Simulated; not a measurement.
# Cl3PbRb, r2SCAN: a self-consistent calculation at fixed positions

Program: an electronic-structure code (development build), plane waves with its own PAW datasets. The cell is a known structure type with other elements put in, at an estimated volume. It was generated, and needn't be a real material.

## Input

Lengths are in Å, energies in eV and positions fractional. Keys for the starting density, mixing and convergence are left out.

```yaml
crystal:
  lattice:
    - [5.570046, 0.0, 0.0]
    - [0.0, 5.570046, 0.0]
    - [0.0, 0.0, 5.570046]
  atoms:
    - { symbol: Cl, position: [0.0, 0.5, 0.5] }
    - { symbol: Cl, position: [0.5, 0.0, 0.5] }
    - { symbol: Cl, position: [0.5, 0.5, 0.0] }
    - { symbol: Pb, position: [0.5, 0.5, 0.5] }
    - { symbol: Rb, position: [0.0, 0.0, 0.0] }
kpoints:
  mp_grid: { grid: [3, 3, 3], shift: [0.0, 0.0, 0.0] }
magnetization:
  spin_polarized: false
scf:
  occupations: { method: fermi_dirac }
  lower_state_search: "off"
hamiltonian:
  pseudopotentials: { kind: paw }
  xc: r2scan
basis:
  ecutwfc: 500
```

## Result

- Free energy: -18457.9523 eV per cell, -3691.5905 eV per atom (its zero depends on the PAW datasets)
- Energy extrapolated to zero smearing: -18457.9523 eV per cell
- Valence electrons: 44
- k-points at the start of the run: 4
- Spin: not polarised

Electrons near each atom are the smooth valence density's integral over a sphere (radii in Å: Cl 1.28, Pb 1.40, Rb 1.40). The spheres may overlap, only waves up to 11 Å⁻¹ are summed, and the values aren't ionic charges.

| Atom | Electrons |
|---|---|
| Cl 1 | 6.22 |
| Cl 2 | 6.22 |
| Cl 3 | 6.22 |
| Pb 4 | 11.86 |
| Rb 5 | 7.42 |

Long-wave Fourier components of the smooth valence density, as its integral over the cell times exp(-iG·r), in electrons:

| h k l | d, Å | Re | Im |
|---|---|---|---|
| 0 0 1 | 5.570 | -10.2 | 0.00 |
| 0 1 0 | 5.570 | -10.2 | 0.00 |
| 1 0 0 | 5.570 | -10.2 | 0.00 |
| 0 1 1 | 3.939 | 9.96 | 0.00 |
| 0 1 -1 | 3.939 | 9.96 | 0.00 |
| 1 0 1 | 3.939 | 9.96 | 0.00 |
| 1 0 -1 | 3.939 | 9.96 | 0.00 |
| 1 1 0 | 3.939 | 9.96 | 0.00 |
| 1 -1 0 | 3.939 | 9.96 | 0.00 |
| 1 1 1 | 3.216 | 8.20 | 0.00 |
| 1 1 -1 | 3.216 | 8.20 | 0.00 |
| 1 -1 1 | 3.216 | 8.20 | 0.00 |
| 1 -1 -1 | 3.216 | 8.20 | 0.00 |
| 0 0 2 | 2.785 | 20.1 | 0.00 |

This state isn't known to be the ground state.
